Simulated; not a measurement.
# La2Al2O6, a composed functional: a self-consistent calculation at fixed positions

Program: an electronic-structure code (development build), plane waves with its own PAW datasets. The cell is disordered. It was generated, and needn't be a real material.

## Input

Lengths are in Å, energies in eV and positions fractional. Keys for the starting density, mixing and convergence are left out.

```yaml
crystal:
  lattice:
    - [4.393584, -0.142059, -0.89686]
    - [0.025377, 4.685532, 0.451452]
    - [0.357772, -0.493337, 5.286923]
  atoms:
    - { symbol: La, position: [0.06939, 0.285154, 0.012079] }
    - { symbol: La, position: [0.83749, 0.614287, 0.485111] }
    - { symbol: Al, position: [0.570066, 0.972483, 0.126122] }
    - { symbol: Al, position: [0.349172, 0.890022, 0.729296] }
    - { symbol: O, position: [0.658744, 0.079199, 0.565648] }
    - { symbol: O, position: [0.347643, 0.486729, 0.598072] }
    - { symbol: O, position: [0.564866, 0.620528, 0.945085] }
    - { symbol: O, position: [0.578765, 0.302231, 0.765463] }
    - { symbol: O, position: [0.101916, 0.177877, 0.570144] }
    - { symbol: O, position: [0.319583, 0.741639, 0.328614] }
kpoints:
  mp_grid: { grid: [4, 4, 4], shift: [0.5, 0.0, 0.5] }
magnetization:
  spin_polarized: false
scf:
  occupations: { method: fermi_dirac, width: 0.1414 }
  lower_state_search: "off"
hamiltonian:
  pseudopotentials: { kind: paw }
  xc: { exchange: r2scan, correlation: pbe }
basis:
  ecutwfc: 500
```

## Result

- Free energy: -17009.5974 eV per cell, -1700.9597 eV per atom (its zero depends on the PAW datasets)
- Energy extrapolated to zero smearing: -17009.5039 eV per cell
- Valence electrons: 64
- k-points at the start of the run: 32
- Spin: not polarised

Electrons near each atom are the smooth valence density's integral over a sphere (radii in Å: La 1.40, Al 1.40, O 0.95). The spheres may overlap, only waves up to 11 Å⁻¹ are summed, and the values aren't ionic charges.

| Atom | Electrons |
|---|---|
| La 1 | 8.43 |
| La 2 | 8.49 |
| Al 3 | 3.03 |
| Al 4 | 3.54 |
| O 5 | 5.78 |
| O 6 | 5.78 |
| O 7 | 5.80 |
| O 8 | 5.77 |
| O 9 | 5.76 |
| O 10 | 5.76 |

Long-wave Fourier components of the smooth valence density, as the integral over the cell of the density times exp(-iG·r), in electrons:

| h k l | d, Å | Re | Im |
|---|---|---|---|
| 0 0 1 | 5.277 | -10.2 | 9.15 |
| 0 1 0 | 4.702 | -7.99 | -4.61 |
| 1 0 0 | 4.444 | -5.78 | -1.02 |
| 1 0 -1 | 3.640 | 2.45 | 5.19 |
| 0 1 -1 | 3.515 | -12.0 | 0.68 |
| 0 1 1 | 3.506 | 8.17 | -3.55 |
| 1 -1 0 | 3.306 | 3.02 | 7.46 |
| 1 0 1 | 3.201 | -4.87 | -4.43 |
| 1 1 0 | 3.159 | 3.24 | -4.47 |
| 1 -1 -1 | 2.929 | 1.02 | -4.44 |
| 1 1 -1 | 2.830 | 4.80 | -8.86 |
| 1 -1 1 | 2.689 | 5.06 | 5.64 |
| 0 0 2 | 2.638 | 10.0 | -3.20 |
| 1 1 1 | 2.605 | -4.10 | -5.60 |

This state isn't known to be the ground state.
